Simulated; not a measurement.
# Cd4As6I2, r2SCAN: a self-consistent calculation at fixed positions

Program: an electronic-structure code (development build), plane waves with its own PAW datasets. The cell is a known structure type with other elements put in, at an estimated volume. It was generated, and needn't be a real material.

## Input

Lengths are in Å, energies in eV and positions fractional. Keys for the starting density, mixing and convergence are left out.

```yaml
crystal:
  lattice:
    - [4.24228, 4.803766, 0.0]
    - [4.24228, -4.803766, 0.0]
    - [1.316779, 0.0, -7.623372]
  atoms:
    - { symbol: Cd, position: [0.141, 0.859, 0.0] }
    - { symbol: Cd, position: [0.859, 0.141, 0.5] }
    - { symbol: Cd, position: [0.645, 0.355, 0.931] }
    - { symbol: Cd, position: [0.355, 0.645, 0.431] }
    - { symbol: As, position: [0.19, 0.104, 0.676] }
    - { symbol: As, position: [0.104, 0.19, 0.176] }
    - { symbol: As, position: [0.032, 0.452, 0.96] }
    - { symbol: As, position: [0.452, 0.032, 0.46] }
    - { symbol: As, position: [0.432, 0.344, 0.239] }
    - { symbol: As, position: [0.344, 0.432, 0.739] }
    - { symbol: I, position: [0.614, 0.866, 0.94] }
    - { symbol: I, position: [0.866, 0.614, 0.44] }
kpoints:
  mp_grid: { grid: [3, 3, 3], shift: [0.5, 0.5, 0.0] }
magnetization:
  spin_polarized: false
scf:
  occupations: { method: fermi_dirac }
  lower_state_search: "off"
hamiltonian:
  pseudopotentials: { kind: paw }
  xc: r2scan
basis:
  ecutwfc: 500
```

## Result

- Free energy: -77319.3023 eV per cell, -6443.2752 eV per atom (its zero depends on the PAW datasets)
- Energy extrapolated to zero smearing: -77319.3020 eV per cell
- Valence electrons: 204
- k-points at the start of the run: 10
- Spin: not polarised

Electrons near each atom are the smooth valence density's integral over a sphere (radii in Å: Cd 1.40, As 1.40, I 1.40). The spheres may overlap, only waves up to 11 Å⁻¹ are summed, and the values aren't ionic charges.

| Atom | Electrons |
|---|---|
| Cd 1 | 18.69 |
| Cd 2 | 18.69 |
| Cd 3 | 18.79 |
| Cd 4 | 18.79 |
| As 5 | 14.25 |
| As 6 | 14.25 |
| As 7 | 14.19 |
| As 8 | 14.19 |
| As 9 | 14.20 |
| As 10 | 14.20 |
| I 11 | 15.11 |
| I 12 | 15.11 |

Long-wave Fourier components of the smooth valence density, as the integral over the cell of the density times exp(-iG·r), in electrons:

| h k l | d, Å | Re | Im |
|---|---|---|---|
| 0 1 0 | 6.307 | -4.35 | -23.3 |
| 1 0 0 | 6.307 | -4.35 | -23.3 |
| 0 1 1 | 5.198 | -5.54 | 1.23 |
| 1 0 1 | 5.198 | 5.54 | -1.23 |
| 1 -1 0 | 4.804 | 5.58 | 0.00 |
| 0 1 -1 | 4.579 | -9.70 | -1.67 |
| 1 0 -1 | 4.579 | 9.70 | 1.67 |
| 1 1 0 | 4.180 | 12.2 | -5.05 |
| 1 -1 1 | 4.064 | -0.70 | -19.9 |
| 1 -1 -1 | 4.064 | 0.70 | -19.9 |
| 0 0 2 | 3.812 | 51.8 | 29.4 |
| 0 1 2 | 3.465 | -8.89 | 8.13 |
| 1 0 2 | 3.465 | -8.89 | 8.13 |
| 0 2 0 | 3.154 | 4.04 | 2.12 |

This state isn't known to be the ground state.
